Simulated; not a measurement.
# La3Mg3Au3, PBE: a self-consistent calculation at fixed positions

Program: an electronic-structure code (development build), plane waves with its own PAW datasets. The cell is disordered. It was generated, and needn't be a real material.

## Input

Lengths are in Å, energies in eV and positions fractional. Keys for the starting density, mixing and convergence are left out.

```yaml
crystal:
  lattice:
    - [4.714088, 0.983065, 0.649639]
    - [-0.661091, 6.416483, -0.013728]
    - [-0.069309, -0.417397, 7.30522]
  atoms:
    - { symbol: La, position: [0.142458, 0.569389, 0.674645] }
    - { symbol: La, position: [0.945577, 0.911744, 0.325075] }
    - { symbol: La, position: [0.578542, 0.228442, 0.043189] }
    - { symbol: Mg, position: [0.134774, 0.966502, 0.9206] }
    - { symbol: Mg, position: [0.701544, 0.331489, 0.519371] }
    - { symbol: Mg, position: [0.019182, 0.442391, 0.226767] }
    - { symbol: Au, position: [0.492323, 0.621716, 0.315496] }
    - { symbol: Au, position: [0.291819, 0.101008, 0.595854] }
    - { symbol: Au, position: [0.670393, 0.694551, 0.978555] }
kpoints:
  mp_grid: { grid: [4, 3, 3], shift: [0.0, 0.5, 0.0] }
magnetization:
  spin_polarized: false
scf:
  occupations: { method: fermi_dirac }
  lower_state_search: "off"
hamiltonian:
  pseudopotentials: { kind: paw }
  xc: pbe
basis:
  ecutwfc: 420
```

## Result

- Free energy: -63971.2799 eV per cell, -7107.9200 eV per atom (its zero depends on the PAW datasets)
- Energy extrapolated to zero smearing: -63971.1701 eV per cell
- Valence electrons: 120
- k-points at the start of the run: 19
- Spin: not polarised

Electrons near each atom are the smooth valence density's integral over a sphere (radii in Å: La 1.40, Mg 1.40, Au 1.40). The spheres may overlap, only waves up to 11 Å⁻¹ are summed, and the values aren't ionic charges.

| Atom | Electrons |
|---|---|
| La 1 | 8.27 |
| La 2 | 8.32 |
| La 3 | 8.28 |
| Mg 4 | 9.12 |
| Mg 5 | 9.19 |
| Mg 6 | 9.17 |
| Au 7 | 18.06 |
| Au 8 | 17.87 |
| Au 9 | 17.89 |

Long-wave Fourier components of the smooth valence density, as its integral over the cell times exp(-iG·r), in electrons:

| h k l | d, Å | Re | Im |
|---|---|---|---|
| 0 0 1 | 7.253 | -3.30 | -9.77 |
| 0 1 0 | 6.401 | -7.73 | 8.06 |
| 0 1 -1 | 4.976 | -8.90 | -0.17 |
| 1 0 0 | 4.799 | -10.7 | -1.21 |
| 0 1 1 | 4.641 | 9.11 | 33.1 |
| 1 0 1 | 4.242 | 14.4 | 20.2 |
| 1 1 0 | 4.058 | 0.97 | -21.6 |
| 1 0 -1 | 3.799 | -11.2 | 10.6 |
| 1 -1 0 | 3.654 | 16.8 | -12.5 |
| 1 1 1 | 3.630 | -7.47 | -11.7 |
| 0 0 2 | 3.626 | 11.3 | 0.56 |
| 1 1 -1 | 3.459 | -5.39 | 7.64 |
| 1 -1 1 | 3.450 | 28.4 | 0.56 |
| 0 1 -2 | 3.255 | 36.0 | -4.12 |

This state isn't known to be the ground state.
